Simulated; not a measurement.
# WCuO2, a composed functional: a self-consistent calculation at fixed positions

Program: an electronic-structure code (development build), plane waves with its own PAW datasets. The cell is a known structure type with other elements put in, at an estimated volume. It was generated, and needn't be a real material.

## Input

Lengths are in Å, energies in eV and positions fractional. Keys for the starting density, mixing and convergence are left out.

```yaml
crystal:
  lattice:
    - [3.6044384, 0.0, 0.0]
    - [0.0, 3.6044384, 0.0]
    - [0.0, 0.0, 2.96993845]
  atoms:
    - { symbol: W, position: [0.5, 0.5, 0.5] }
    - { symbol: Cu, position: [0.0, 0.0, 0.0] }
    - { symbol: O, position: [0.0, 0.5, 0.0] }
    - { symbol: O, position: [0.5, 0.0, 0.0] }
kpoints:
  mp_grid: { grid: [5, 5, 6], shift: [0.0, 0.0, 0.5] }
magnetization:
  spin_polarized: false
scf:
  occupations: { method: fermi_dirac, width: 0.0237 }
  lower_state_search: "off"
hamiltonian:
  pseudopotentials: { kind: paw }
  xc: { exchange: rpbe, correlation: vwn5 }
basis:
  ecutwfc: 420
```

## Result

- Free energy: -18294.0735 eV per cell, -4573.5184 eV per atom (its zero depends on the PAW datasets)
- Energy extrapolated to zero smearing: -18294.0691 eV per cell
- Valence electrons: 45
- k-points at the start of the run: 18
- Spin: not polarised

Electrons near each atom are the smooth valence density's integral over a sphere (radii in Å: W 1.40, Cu 1.40, O 0.95). The spheres may overlap, only waves up to 11 Å⁻¹ are summed, and the values aren't ionic charges.

| Atom | Electrons |
|---|---|
| W 1 | 12.27 |
| Cu 2 | 20.56 |
| O 3 | 5.87 |
| O 4 | 5.87 |

Long-wave Fourier components of the smooth valence density, as its integral over the cell times exp(-iG·r), in electrons:

| h k l | d, Å | Re | Im |
|---|---|---|---|
| 0 1 0 | 3.604 | 6.96 | 0.00 |
| 1 0 0 | 3.604 | 6.96 | 0.00 |
| 0 0 1 | 2.970 | 16.0 | 0.00 |
| 1 1 0 | 2.549 | 11.6 | 0.00 |
| 1 -1 0 | 2.549 | 11.6 | 0.00 |
| 0 1 1 | 2.292 | 17.7 | 0.00 |
| 0 1 -1 | 2.292 | 17.7 | 0.00 |
| 1 0 1 | 2.292 | 17.7 | 0.00 |
| 1 0 -1 | 2.292 | 17.7 | 0.00 |
| 1 1 1 | 1.934 | 1.57 | 0.00 |
| 1 1 -1 | 1.934 | 1.57 | 0.00 |
| 1 -1 1 | 1.934 | 1.57 | 0.00 |
| 1 -1 -1 | 1.934 | 1.57 | 0.00 |
| 0 2 0 | 1.802 | 18.8 | 0.00 |

This state isn't known to be the ground state.
